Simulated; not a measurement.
# Cu2O4Ag2, PBE +U: a self-consistent calculation at fixed positions

Program: an electronic-structure code (development build), plane waves with its own PAW datasets. The cell is strained, with displaced atoms. It was generated, and needn't be a real material.

## Input

Lengths are in Å, energies in eV and positions fractional. Keys for the starting density, mixing and convergence are left out.

```yaml
crystal:
  lattice:
    - [1.534809, 2.594999, 0.083117]
    - [-1.486475, 2.567093, 0.132898]
    - [-0.203042, 0.508674, 12.480761]
  atoms:
    - { symbol: Cu, position: [0.86543, 0.05794, 0.994865], spin: 1.0 }
    - { symbol: Cu, position: [0.037248, 0.046338, 0.505214], spin: 1.0 }
    - { symbol: O, position: [0.263541, 0.29407, 0.100014], spin: 0.0 }
    - { symbol: O, position: [0.567191, 0.749835, 0.584132], spin: 0.0 }
    - { symbol: O, position: [0.312763, 0.310335, 0.410125], spin: 0.0 }
    - { symbol: O, position: [0.647215, 0.758572, 0.906427], spin: 0.0 }
    - { symbol: Ag, position: [0.416902, 0.38134, 0.243622], spin: 0.0 }
    - { symbol: Ag, position: [0.713365, 0.697344, 0.752885], spin: 0.0 }
kpoints:
  mp_grid: { grid: [7, 7, 2], shift: [0.0, 0.0, 0.5] }
magnetization:
  spin_polarized: true
scf:
  occupations: { method: fermi_dirac }
hamiltonian:
  pseudopotentials: { kind: paw }
  xc: pbe
  hubbard:
    projectors: all-electron-ortho-atomic
    sites: [{ species: Cu, l: d, u_eff: 3.11 }]
basis:
  ecutwfc: 420
```

## Result

- Free energy: -30689.9970 eV per cell, -3836.2496 eV per atom (its zero depends on the PAW datasets)
- Energy extrapolated to zero smearing: -30689.9180 eV per cell
- Valence electrons: 100
- k-points at the start of the run: 49
- Spin: collinear
- Total spin moment of the cell: about 2.9 μB

Electrons near each atom are the smooth valence density's integral over a sphere (radii in Å: Cu 1.40, O 0.95, Ag 1.40). The spheres may overlap, only waves up to 11 Å⁻¹ are summed, and the values aren't ionic charges. The spin moments are the program's own, from other spheres that don't overlap.

| Atom | Electrons | Spin moment, μB |
|---|---|---|
| Cu 1 | 18.90 | 0.65 |
| Cu 2 | 19.61 | 0.55 |
| O 3 | 5.56 | 0.41 |
| O 4 | 5.66 | 0.23 |
| O 5 | 5.59 | 0.31 |
| O 6 | 5.66 | 0.33 |
| Ag 7 | 18.20 | 0.07 |
| Ag 8 | 18.20 | 0.04 |

Long-wave Fourier components of the smooth valence density, as the integral over the cell of the density times exp(-iG·r), in electrons:

| h k l | d, Å | Re | Im |
|---|---|---|---|
| 0 0 1 | 12.443 | 0.68 | 0.84 |
| 0 0 2 | 6.222 | 10.2 | -0.73 |
| 0 0 3 | 4.148 | -4.47 | 3.24 |
| 0 0 4 | 3.111 | 42.6 | 1.29 |
| 1 0 0 | 2.628 | 1.80 | 9.50 |
| 0 1 0 | 2.582 | 11.3 | -5.17 |
| 1 0 1 | 2.578 | -25.8 | 19.8 |
| 1 1 0 | 2.574 | 5.98 | 2.54 |
| 1 0 -1 | 2.565 | 20.8 | 8.55 |
| 0 1 1 | 2.564 | -26.1 | 5.72 |
| 1 1 1 | 2.563 | 20.1 | 2.44 |
| 0 1 -1 | 2.493 | 25.1 | -7.80 |
| 0 0 5 | 2.489 | 2.58 | 5.86 |
| 1 1 -1 | 2.480 | -22.7 | 23.5 |

This state isn't known to be the ground state.
